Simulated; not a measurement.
# P2Cl2Ba4, a composed functional: a self-consistent calculation at fixed positions

Program: an electronic-structure code (development build), plane waves with its own PAW datasets. The cell is disordered. It was generated, and needn't be a real material.

## Input

Lengths are in Å, energies in eV and positions fractional. Keys for the starting density, mixing and convergence are left out.

```yaml
crystal:
  lattice:
    - [6.940786, 0.305484, -0.556189]
    - [0.357919, 6.315492, -0.94424]
    - [-1.858267, 0.547997, 7.063314]
  atoms:
    - { symbol: P, position: [0.166696, 0.398456, 0.759799] }
    - { symbol: P, position: [0.500372, 0.325301, 0.046496] }
    - { symbol: Cl, position: [0.482965, 0.073169, 0.751224] }
    - { symbol: Cl, position: [0.405464, 0.689516, 0.900169] }
    - { symbol: Ba, position: [0.667745, 0.474021, 0.630483] }
    - { symbol: Ba, position: [0.97965, 0.412252, 0.25826] }
    - { symbol: Ba, position: [0.011894, 0.933476, 0.596221] }
    - { symbol: Ba, position: [0.422952, 0.957933, 0.297166] }
kpoints:
  mp_grid: { grid: [3, 3, 3], shift: [0.5, 0.0, 0.0] }
magnetization:
  spin_polarized: false
scf:
  occupations: { method: fermi_dirac }
  lower_state_search: "off"
hamiltonian:
  pseudopotentials: { kind: paw }
  xc: { exchange: b88, correlation: vwn5 }
basis:
  ecutwfc: 420
```

## Result

- Free energy: -27907.5883 eV per cell, -3488.4485 eV per atom (its zero depends on the PAW datasets)
- Energy extrapolated to zero smearing: -27907.4660 eV per cell
- Valence electrons: 64
- k-points at the start of the run: 14
- Spin: not polarised

Electrons near each atom are the smooth valence density's integral over a sphere (radii in Å: P 1.39, Cl 1.28, Ba 1.40). The spheres may overlap, only waves up to 11 Å⁻¹ are summed, and the values aren't ionic charges.

| Atom | Electrons |
|---|---|
| P 1 | 4.29 |
| P 2 | 4.22 |
| Cl 3 | 6.26 |
| Cl 4 | 6.30 |
| Ba 5 | 7.37 |
| Ba 6 | 7.37 |
| Ba 7 | 7.39 |
| Ba 8 | 7.39 |

Long-wave Fourier components of the smooth valence density, as its integral over the cell times exp(-iG·r), in electrons:

| h k l | d, Å | Re | Im |
|---|---|---|---|
| 0 0 1 | 6.915 | -5.03 | 7.69 |
| 1 0 0 | 6.562 | -8.56 | -4.17 |
| 0 1 0 | 6.348 | -1.68 | -3.33 |
| 1 0 -1 | 5.771 | -9.30 | -0.62 |
| 0 1 -1 | 4.796 | -3.43 | -0.29 |
| 1 1 0 | 4.780 | -1.96 | -7.59 |
| 0 1 1 | 4.565 | -6.64 | -0.92 |
| 1 1 -1 | 4.550 | 4.92 | -5.15 |
| 1 -1 0 | 4.372 | -7.52 | -4.25 |
| 1 0 1 | 4.143 | -7.72 | -8.87 |
| 1 -1 -1 | 4.037 | -5.01 | -1.39 |
| 1 0 -2 | 3.566 | -6.52 | 8.32 |
| 1 1 1 | 3.513 | -4.51 | 8.44 |
| 0 0 2 | 3.457 | -10.3 | -2.62 |

This state isn't known to be the ground state.
